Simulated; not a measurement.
# Pd3Ag3Y3, r2SCAN: a self-consistent calculation at fixed positions

Program: an electronic-structure code (development build), plane waves with its own PAW datasets. The cell is a known structure type with other elements put in, then strained and with its atoms displaced. It was generated, and needn't be a real material.

## Input

Lengths are in Å, energies in eV and positions fractional. Keys for the starting density, mixing and convergence are left out.

```yaml
crystal:
  lattice:
    - [3.843699, 6.502727, -0.082105]
    - [-3.737777, 6.441573, 0.006537]
    - [-0.042914, -0.021122, 3.671688]
  atoms:
    - { symbol: Pd, position: [0.028587, 0.01798, 0.453647] }
    - { symbol: Ag, position: [0.244117, 0.755854, 0.952889] }
    - { symbol: Ag, position: [0.758625, 0.98635, 0.049166] }
    - { symbol: Ag, position: [0.98999, 0.278968, 0.995719] }
    - { symbol: Pd, position: [0.321141, 0.334619, 0.95999] }
    - { symbol: Pd, position: [0.683488, 0.660282, 0.942018] }
    - { symbol: "Y", position: [0.595366, 0.371213, 0.487842] }
    - { symbol: "Y", position: [0.4179, 0.990408, 0.469708] }
    - { symbol: "Y", position: [0.025079, 0.563877, 0.512115] }
kpoints:
  mp_grid: { grid: [3, 3, 5], shift: [0.0, 0.5, 0.0] }
magnetization:
  spin_polarized: false
scf:
  occupations: { method: fermi_dirac }
  lower_state_search: "off"
hamiltonian:
  pseudopotentials: { kind: paw }
  xc: r2scan
basis:
  ecutwfc: 500
```

## Result

- Free energy: -55352.8472 eV per cell, -6150.3164 eV per atom (its zero depends on the PAW datasets)
- Energy extrapolated to zero smearing: -55352.7722 eV per cell
- Valence electrons: 144
- k-points at the start of the run: 23
- Spin: not polarised

Electrons near each atom are the smooth valence density's integral over a sphere (radii in Å: Pd 1.40, Ag 1.40, Y 1.40). The spheres may overlap, only waves up to 11 Å⁻¹ are summed, and the values aren't ionic charges.

| Atom | Electrons |
|---|---|
| Pd 1 | 17.54 |
| Ag 2 | 18.21 |
| Ag 3 | 18.19 |
| Ag 4 | 18.36 |
| Pd 5 | 17.55 |
| Pd 6 | 17.42 |
| Y 7 | 8.81 |
| Y 8 | 8.86 |
| Y 9 | 8.95 |

Long-wave Fourier components of the smooth valence density, as its integral over the cell times exp(-iG·r), in electrons:

| h k l | d, Å | Re | Im |
|---|---|---|---|
| 1 0 0 | 6.587 | 14.8 | -2.44 |
| 0 1 0 | 6.495 | 8.39 | -2.82 |
| 1 1 0 | 6.471 | 5.70 | -2.87 |
| 1 -1 0 | 3.790 | 13.4 | 14.9 |
| 2 1 0 | 3.775 | 16.2 | -22.8 |
| 1 2 0 | 3.724 | 19.6 | 13.6 |
| 0 0 1 | 3.671 | 35.4 | 3.30 |
| 2 0 0 | 3.293 | -7.46 | -4.01 |
| 0 2 0 | 3.248 | -2.52 | 7.11 |
| 1 0 -1 | 3.242 | -9.08 | 7.80 |
| 2 2 0 | 3.236 | -2.00 | -2.18 |
| 0 1 1 | 3.215 | -14.9 | -9.52 |
| 1 1 -1 | 3.208 | -13.5 | 5.58 |
| 1 1 1 | 3.178 | -5.93 | -1.38 |

This state isn't known to be the ground state.
